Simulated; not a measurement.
# RuSb2F6, PBE with spin-orbit coupling: a self-consistent calculation at fixed positions

Program: an electronic-structure code (development build), plane waves with its own PAW datasets. The cell is a known structure type with other elements put in, at an estimated volume. It was generated, and needn't be a real material.

## Input

Lengths are in Å, energies in eV and positions fractional. Keys for the starting density, mixing and convergence are left out.

```yaml
crystal:
  lattice:
    - [2.750112, 4.763334, 0.0]
    - [-2.750112, 4.763334, 0.0]
    - [0.0, 0.0, 4.41534]
  atoms:
    - { symbol: Ru, position: [0.0, 0.0, 0.5] }
    - { symbol: Sb, position: [0.6667, 0.6666, 0.20338] }
    - { symbol: Sb, position: [0.3333, 0.3334, 0.79662] }
    - { symbol: F, position: [0.15652, 0.15648, 0.2798] }
    - { symbol: F, position: [0.687, 0.15652, 0.2798] }
    - { symbol: F, position: [0.15648, 0.687, 0.2798] }
    - { symbol: F, position: [0.313, 0.84352, 0.7202] }
    - { symbol: F, position: [0.84352, 0.84348, 0.7202] }
    - { symbol: F, position: [0.84348, 0.313, 0.7202] }
kpoints:
  mp_grid: { grid: [4, 4, 4], shift: [0.0, 0.0, 0.0] }
magnetization:
  noncollinear: true
  spin_orbit: true
scf:
  occupations: { method: gaussian, width: 0.0123 }
hamiltonian:
  pseudopotentials: { kind: paw_fr }
  xc: pbe
basis:
  ecutwfc: 420
```

## Result

- Free energy: -23694.9092 eV per cell, -2632.7677 eV per atom (its zero depends on the PAW datasets)
- Energy extrapolated to zero smearing: -23694.9082 eV per cell
- Valence electrons: 88
- k-points at the start of the run: 24
- Spin: spinor wavefunctions, with every site's spin moment under 0.01 μB

Electrons near each atom are the smooth valence density's integral over a sphere (radii in Å: Ru 1.40, Sb 1.40, F 0.96). The spheres may overlap, only waves up to 11 Å⁻¹ are summed, and the values aren't ionic charges.

| Atom | Electrons |
|---|---|
| Ru 1 | 17.99 |
| Sb 2 | 12.73 |
| Sb 3 | 12.73 |
| F 4 | 6.81 |
| F 5 | 6.81 |
| F 6 | 6.81 |
| F 7 | 6.81 |
| F 8 | 6.81 |
| F 9 | 6.81 |

Long-wave Fourier components of the smooth valence density, as its integral over the cell times exp(-iG·r), in electrons:

| h k l | d, Å | Re | Im |
|---|---|---|---|
| 1 0 0 | 4.763 | 10.2 | 0.00 |
| 1 1 0 | 4.763 | 10.2 | 0.00 |
| 0 1 0 | 4.763 | 10.2 | 0.00 |
| 0 0 1 | 4.415 | -12.7 | 0.00 |
| 1 0 1 | 3.238 | -7.11 | 0.00 |
| 1 0 -1 | 3.238 | -21.5 | 0.00 |
| 1 1 1 | 3.238 | -21.5 | 0.00 |
| 1 1 -1 | 3.238 | -7.11 | 0.00 |
| 0 1 1 | 3.238 | -7.12 | 0.00 |
| 0 1 -1 | 3.238 | -21.5 | 0.00 |
| 2 1 0 | 2.750 | 15.2 | 0.01 |
| 1 2 0 | 2.750 | 15.2 | -0.01 |
| 1 -1 0 | 2.750 | 15.2 | -0.01 |
| 2 0 0 | 2.382 | -13.3 | 0.00 |

This state isn't known to be the ground state.
